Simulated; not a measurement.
# Ba2Ti2O6, r2SCAN: a self-consistent calculation at fixed positions

Program: an electronic-structure code (development build), plane waves with its own PAW datasets. The cell matches entry 2100862 of the Crystallography Open Database, at 1.040 times its volume per atom.

## Input

Lengths are in Å, energies in eV and positions fractional. Keys for the starting density, mixing and convergence are left out.

```yaml
crystal:
  lattice:
    - [4.05881554, 0.0, 0.0]
    - [0.0, 4.05881554, 0.0]
    - [0.0, 0.0, 8.11763108]
  atoms:
    - { symbol: Ba, position: [0.5, 0.5, 0.25] }
    - { symbol: Ba, position: [0.5, 0.5, 0.75] }
    - { symbol: Ti, position: [0.0, 0.0, 0.0] }
    - { symbol: Ti, position: [0.0, 0.0, 0.5] }
    - { symbol: O, position: [0.5, 0.0, 0.0] }
    - { symbol: O, position: [0.5, 0.0, 0.5] }
    - { symbol: O, position: [0.0, 0.5, 0.0] }
    - { symbol: O, position: [0.0, 0.5, 0.5] }
    - { symbol: O, position: [0.0, 0.0, 0.25] }
    - { symbol: O, position: [0.0, 0.0, 0.75] }
kpoints:
  mp_grid: { grid: [5, 5, 3], shift: [0.0, 0.0, 0.5] }
magnetization:
  spin_polarized: true
scf:
  occupations: { method: gaussian, width: 0.0444 }
hamiltonian:
  pseudopotentials: { kind: paw }
  xc: r2scan
basis:
  ecutwfc: 500
```

## Result

- Free energy: -20367.4232 eV per cell, -2036.7423 eV per atom (its zero depends on the PAW datasets)
- Energy extrapolated to zero smearing: -20367.4232 eV per cell
- Valence electrons: 80
- k-points at the start of the run: 12
- Spin: collinear, with every site's spin moment under 0.01 μB

Electrons near each atom are the smooth valence density's integral over a sphere (radii in Å: Ba 1.40, Ti 1.40, O 0.95). The spheres may overlap, only waves up to 11 Å⁻¹ are summed, and the values aren't ionic charges.

| Atom | Electrons |
|---|---|
| Ba 1 | 7.40 |
| Ba 2 | 7.40 |
| Ti 3 | 11.41 |
| Ti 4 | 11.41 |
| O 5 | 5.71 |
| O 6 | 5.71 |
| O 7 | 5.71 |
| O 8 | 5.71 |
| O 9 | 5.71 |
| O 10 | 5.71 |

Long-wave Fourier components of the smooth valence density, as its integral over the cell times exp(-iG·r), in electrons:

| h k l | d, Å | Re | Im |
|---|---|---|---|
| 0 0 2 | 4.059 | 17.1 | 0.00 |
| 0 1 0 | 4.059 | 17.1 | 0.00 |
| 1 0 0 | 4.059 | 17.1 | 0.00 |
| 0 1 2 | 2.870 | 11.2 | 0.00 |
| 0 1 -2 | 2.870 | 11.2 | 0.00 |
| 1 0 2 | 2.870 | 11.2 | 0.00 |
| 1 0 -2 | 2.870 | 11.2 | 0.00 |
| 1 1 0 | 2.870 | 11.2 | 0.00 |
| 1 -1 0 | 2.870 | 11.2 | 0.00 |
| 1 1 2 | 2.343 | -14.5 | 0.00 |
| 1 1 -2 | 2.343 | -14.5 | 0.00 |
| 1 -1 2 | 2.343 | -14.5 | 0.00 |
| 1 -1 -2 | 2.343 | -14.5 | 0.00 |
| 0 0 4 | 2.029 | 30.3 | 0.00 |

This state isn't known to be the ground state.
